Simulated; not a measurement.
# Er8As8Te8, r2SCAN: a self-consistent calculation at fixed positions

Program: an electronic-structure code (development build), plane waves with its own PAW datasets. The cell is a known structure type with other elements put in, at an estimated volume. It was generated, and needn't be a real material.

## Input

Lengths are in Å, energies in eV and positions fractional. Keys for the starting density, mixing and convergence are left out.

```yaml
crystal:
  lattice:
    - [14.954374, 0.0, 0.0]
    - [0.0, 4.006042, 0.0]
    - [0.0, 0.0, 9.809908]
  atoms:
    - { symbol: Er, position: [0.11429, 0.25, 0.34132], spin: 3.0 }
    - { symbol: Er, position: [0.61429, 0.25, 0.34132], spin: 3.0 }
    - { symbol: Er, position: [0.13571, 0.75, 0.84132], spin: 3.0 }
    - { symbol: Er, position: [0.63571, 0.75, 0.84132], spin: 3.0 }
    - { symbol: Er, position: [0.36429, 0.25, 0.15868], spin: -3.0 }
    - { symbol: Er, position: [0.86429, 0.25, 0.15868], spin: -3.0 }
    - { symbol: Er, position: [0.38571, 0.75, 0.65868], spin: -3.0 }
    - { symbol: Er, position: [0.88571, 0.75, 0.65868], spin: -3.0 }
    - { symbol: As, position: [0.047575, 0.25, 0.03922] }
    - { symbol: As, position: [0.547575, 0.25, 0.03922] }
    - { symbol: As, position: [0.202425, 0.75, 0.53922] }
    - { symbol: As, position: [0.702425, 0.75, 0.53922] }
    - { symbol: As, position: [0.297575, 0.25, 0.46078] }
    - { symbol: As, position: [0.797575, 0.25, 0.46078] }
    - { symbol: As, position: [0.452425, 0.75, 0.96078] }
    - { symbol: As, position: [0.952425, 0.75, 0.96078] }
    - { symbol: Te, position: [0.043285, 0.25, 0.64842] }
    - { symbol: Te, position: [0.543285, 0.25, 0.64842] }
    - { symbol: Te, position: [0.206715, 0.75, 0.14842] }
    - { symbol: Te, position: [0.706715, 0.75, 0.14842] }
    - { symbol: Te, position: [0.293285, 0.25, 0.85158] }
    - { symbol: Te, position: [0.793285, 0.25, 0.85158] }
    - { symbol: Te, position: [0.456715, 0.75, 0.35158] }
    - { symbol: Te, position: [0.956715, 0.75, 0.35158] }
kpoints:
  mp_grid: { grid: [2, 5, 2], shift: [0.0, 0.5, 0.0] }
magnetization:
  spin_polarized: true
scf:
  occupations: { method: methfessel_paxton, width: 0.0137 }
hamiltonian:
  pseudopotentials: { kind: paw }
  xc: r2scan
basis:
  ecutwfc: 500
```

## Result

- Free energy: -191703.3651 eV per cell, -7987.6402 eV per atom (its zero depends on the PAW datasets)
- Energy extrapolated to zero smearing: -191703.3651 eV per cell
- Valence electrons: 424
- k-points at the start of the run: 12
- Spin: collinear

Electrons near each atom are the smooth valence density's integral over a sphere (radii in Å: Er 1.40, As 1.40, Te 1.40). The spheres may overlap, only waves up to 11 Å⁻¹ are summed, and the values aren't ionic charges. The spin moments are the program's own, from other spheres that don't overlap.

| Atom | Electrons | Spin moment, μB |
|---|---|---|
| Er 1 | 19.79 | 2.92 |
| Er 2 | 19.79 | 2.92 |
| Er 3 | 19.79 | 2.92 |
| Er 4 | 19.79 | 2.92 |
| Er 5 | 19.79 | -2.92 |
| Er 6 | 19.79 | -2.92 |
| Er 7 | 19.79 | -2.92 |
| Er 8 | 19.79 | -2.92 |
| As 9 | 14.08 | 0.00 |
| As 10 | 14.08 | 0.00 |
| As 11 | 14.08 | 0.00 |
| As 12 | 14.08 | 0.00 |
| As 13 | 14.08 | 0.00 |
| As 14 | 14.08 | 0.00 |
| As 15 | 14.08 | 0.00 |
| As 16 | 14.08 | 0.00 |
| Te 17 | 14.27 | 0.00 |
| Te 18 | 14.27 | 0.00 |
| Te 19 | 14.27 | 0.00 |
| Te 20 | 14.27 | 0.00 |
| Te 21 | 14.27 | 0.00 |
| Te 22 | 14.27 | 0.00 |
| Te 23 | 14.27 | 0.00 |
| Te 24 | 14.27 | 0.00 |

Long-wave Fourier components of the smooth valence density, as its integral over the cell times exp(-iG·r), in electrons:

| h k l | d, Å | Re | Im |
|---|---|---|---|
| 2 0 1 | 5.947 | 18.3 | 0.00 |
| 2 0 -1 | 5.947 | 18.3 | 0.00 |
| 0 0 2 | 4.905 | -0.32 | 0.00 |
| 2 0 2 | 4.101 | 50.7 | 0.00 |
| 2 0 -2 | 4.101 | -50.7 | 0.00 |
| 4 0 0 | 3.739 | -50.6 | 0.00 |
| 0 1 1 | 3.709 | -59.8 | 0.00 |
| 0 1 -1 | 3.709 | 59.8 | 0.00 |
| 4 0 1 | 3.494 | 12.8 | 0.00 |
| 4 0 -1 | 3.494 | -12.8 | 0.00 |
| 2 1 1 | 3.322 | 43.9 | 0.00 |
| 2 1 -1 | 3.322 | 43.9 | 0.00 |
| 2 -1 1 | 3.322 | -43.9 | 0.00 |
| 2 -1 -1 | 3.322 | -43.9 | 0.00 |

This state isn't known to be the ground state. An open f shell has many self-consistent states, and a run often ends in a higher one.
